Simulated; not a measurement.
# Fe2Cl2O2, LDA: a self-consistent calculation at fixed positions

Program: an electronic-structure code (development build), plane waves with its own PAW datasets. The cell is strained, with displaced atoms. It was generated, and needn't be a real material.

## Input

Lengths are in Å, energies in eV and positions fractional. Keys for the starting density, mixing and convergence are left out.

```yaml
crystal:
  lattice:
    - [3.851385, -0.016392, -0.119901]
    - [-0.03344, 7.696478, -0.237163]
    - [-0.105512, -0.102306, 3.383539]
  atoms:
    - { symbol: Fe, position: [0.974278, 0.112986, 0.508329], spin: 4, spin_axis: [-0.03115, -0.03021, 0.99906] }
    - { symbol: Fe, position: [0.51795, 0.880954, 0.996341], spin: -4, spin_axis: [-0.03115, -0.03021, 0.99906] }
    - { symbol: Cl, position: [0.039098, 0.295431, 0.06319] }
    - { symbol: Cl, position: [0.506361, 0.700414, 0.470475] }
    - { symbol: O, position: [0.018868, 0.893146, 0.972331] }
    - { symbol: O, position: [0.516219, 0.096127, 0.485715] }
kpoints:
  mp_grid: { grid: [5, 3, 5], shift: [0.5, 0.0, 0.5] }
magnetization:
  noncollinear: true
  spin_orbit: false
scf:
  occupations: { method: fermi_dirac }
hamiltonian:
  pseudopotentials: { kind: paw }
  xc: lda
basis:
  ecutwfc: 420
```

## Result

- Free energy: -12037.6603 eV per cell, -2006.2767 eV per atom (its zero depends on the PAW datasets)
- Energy extrapolated to zero smearing: -12037.5626 eV per cell
- Valence electrons: 58
- k-points at the start of the run: 38
- Spin: spinor wavefunctions
- Total spin moment of the cell: about (0.0, 0.0, 0.1) μB

Electrons near each atom are the smooth valence density's integral over a sphere (radii in Å: Fe 1.40, Cl 1.28, O 0.95). The spheres may overlap, only waves up to 11 Å⁻¹ are summed, and the values aren't ionic charges. The spin moments are the program's own, under a smooth weight round each atom that overlaps its neighbours', so an atom can show some of a neighbour's spin and they needn't add up to the total.

| Atom | Electrons | Spin moment (x, y, z), μB |
|---|---|---|
| Fe 1 | 16.10 | -0.09, -0.09, 2.89 |
| Fe 2 | 15.98 | 0.09, 0.09, -2.85 |
| Cl 3 | 6.28 | -0.01, -0.01, 0.25 |
| Cl 4 | 6.29 | 0.01, 0.01, -0.25 |
| O 5 | 5.55 | 0.01, 0.01, -0.33 |
| O 6 | 5.59 | -0.01, -0.01, 0.42 |

Long-wave Fourier components of the smooth valence density, as its integral over the cell times exp(-iG·r), in electrons:

| h k l | d, Å | Re | Im |
|---|---|---|---|
| 0 1 0 | 7.685 | 27.8 | 0.70 |
| 1 0 0 | 3.846 | -0.20 | 2.48 |
| 0 2 0 | 3.843 | -1.92 | 0.12 |
| 1 -1 0 | 3.455 | 0.30 | 20.6 |
| 1 1 0 | 3.423 | 0.07 | -15.2 |
| 0 0 1 | 3.374 | -0.27 | -1.03 |
| 0 1 -1 | 3.162 | 0.91 | 12.4 |
| 0 1 1 | 3.022 | -1.52 | 15.3 |
| 1 -2 0 | 2.734 | -1.58 | 10.9 |
| 1 2 0 | 2.703 | 2.06 | -9.06 |
| 1 0 -1 | 2.619 | -7.24 | -2.92 |
| 0 2 -1 | 2.616 | -0.81 | 29.6 |
| 0 3 0 | 2.562 | -10.4 | -0.78 |
| 1 1 -1 | 2.510 | -11.4 | -2.34 |

This state isn't known to be the ground state.
